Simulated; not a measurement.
# Pd12Cm4, a composed functional: a self-consistent calculation at fixed positions

Program: an electronic-structure code (development build), plane waves with its own PAW datasets. The cell is strained, with displaced atoms. It was generated, and needn't be a real material.

## Input

Lengths are in Å, energies in eV and positions fractional. Keys for the starting density, mixing and convergence are left out.

```yaml
crystal:
  lattice:
    - [8.381048, 4.048406, -0.047471]
    - [-0.044695, 8.186204, 0.018869]
    - [-0.028452, 0.009434, 4.195966]
  atoms:
    - { symbol: Pd, position: [0.001513, 0.238049, 0.530221], spin: 1.0 }
    - { symbol: Pd, position: [0.992446, 0.768076, 0.489586], spin: -1.0 }
    - { symbol: Pd, position: [0.498256, 0.005044, 0.463996], spin: 1.0 }
    - { symbol: Pd, position: [0.502852, 0.502802, 0.50195], spin: -1.0 }
    - { symbol: Pd, position: [0.25765, 0.374218, 0.502757], spin: 1.0 }
    - { symbol: Pd, position: [0.251308, 0.868997, 0.485188], spin: -1.0 }
    - { symbol: Pd, position: [0.749774, 0.126738, 0.486369], spin: 1.0 }
    - { symbol: Pd, position: [0.757413, 0.627763, 0.504875], spin: -1.0 }
    - { symbol: Pd, position: [0.261839, 0.114975, 0.014014], spin: 1.0 }
    - { symbol: Pd, position: [0.25336, 0.617697, 0.015153], spin: -1.0 }
    - { symbol: Pd, position: [0.758947, 0.349978, 0.982885], spin: 1.0 }
    - { symbol: Pd, position: [0.757519, 0.870339, 0.01267], spin: -1.0 }
    - { symbol: Cm, position: [0.017806, 0.981052, 0.994877], spin: 7.0 }
    - { symbol: Cm, position: [0.998751, 0.48626, 0.976501], spin: -7.0 }
    - { symbol: Cm, position: [0.499247, 0.241758, 0.999327], spin: 7.0 }
    - { symbol: Cm, position: [0.504101, 0.759872, 0.992263], spin: -7.0 }
kpoints:
  mp_grid: { grid: [2, 3, 4], shift: [0.0, 0.0, 0.5] }
magnetization:
  spin_polarized: true
scf:
  occupations: { method: fermi_dirac }
  lower_state_search: "off"
hamiltonian:
  pseudopotentials: { kind: paw }
  xc:
    exchange: { pbe: { weight: 1.0, kappa: 1.033, mu: 0.1353 } }
    correlation: { pbe: 1.0 }
basis:
  ecutwfc: 420
```

## Result

- Free energy: -146943.5118 eV per cell, -9183.9695 eV per atom (its zero depends on the PAW datasets)
- Energy extrapolated to zero smearing: -146943.3705 eV per cell
- Valence electrons: 288
- k-points at the start of the run: 12
- Spin: collinear

Electrons near each atom are the smooth valence density's integral over a sphere (radii in Å: Pd 1.40, Cm 1.40). The spheres may overlap, only waves up to 11 Å⁻¹ are summed, and the values aren't ionic charges. The spin moments are the program's own, from other spheres that don't overlap.

| Atom | Electrons | Spin moment, μB |
|---|---|---|
| Pd 1 | 17.30 | -0.01 |
| Pd 2 | 17.31 | 0.02 |
| Pd 3 | 17.36 | 0.00 |
| Pd 4 | 17.24 | 0.00 |
| Pd 5 | 17.26 | 0.01 |
| Pd 6 | 17.32 | 0.01 |
| Pd 7 | 17.29 | 0.02 |
| Pd 8 | 17.26 | -0.04 |
| Pd 9 | 17.34 | 0.00 |
| Pd 10 | 17.28 | 0.01 |
| Pd 11 | 17.27 | 0.00 |
| Pd 12 | 17.31 | -0.01 |
| Cm 13 | 15.58 | 6.55 |
| Cm 14 | 15.48 | -6.58 |
| Cm 15 | 15.55 | 6.54 |
| Cm 16 | 15.50 | -6.59 |

Long-wave Fourier components of the smooth valence density, as its integral over the cell times exp(-iG·r), in electrons:

| h k l | d, Å | Re | Im |
|---|---|---|---|
| 1 0 0 | 8.402 | -0.17 | -0.58 |
| 0 1 0 | 7.390 | 6.40 | -0.49 |
| 1 1 0 | 7.328 | 1.15 | 1.82 |
| 1 -1 0 | 4.646 | -0.15 | -2.06 |
| 2 1 0 | 4.600 | 3.31 | -2.31 |
| 2 0 0 | 4.201 | -6.73 | 6.32 |
| 0 0 1 | 4.196 | -6.42 | -2.41 |
| 1 2 0 | 4.093 | -6.64 | -1.19 |
| 1 0 -1 | 3.774 | 3.09 | -7.82 |
| 1 0 1 | 3.734 | -3.06 | 4.61 |
| 0 2 0 | 3.695 | -3.80 | 4.09 |
| 0 1 1 | 3.664 | 5.94 | -8.84 |
| 2 2 0 | 3.664 | 3.67 | 1.77 |
| 1 1 -1 | 3.644 | -8.89 | -2.17 |

This state isn't known to be the ground state. An open f shell has many self-consistent states, and a run often ends in a higher one.
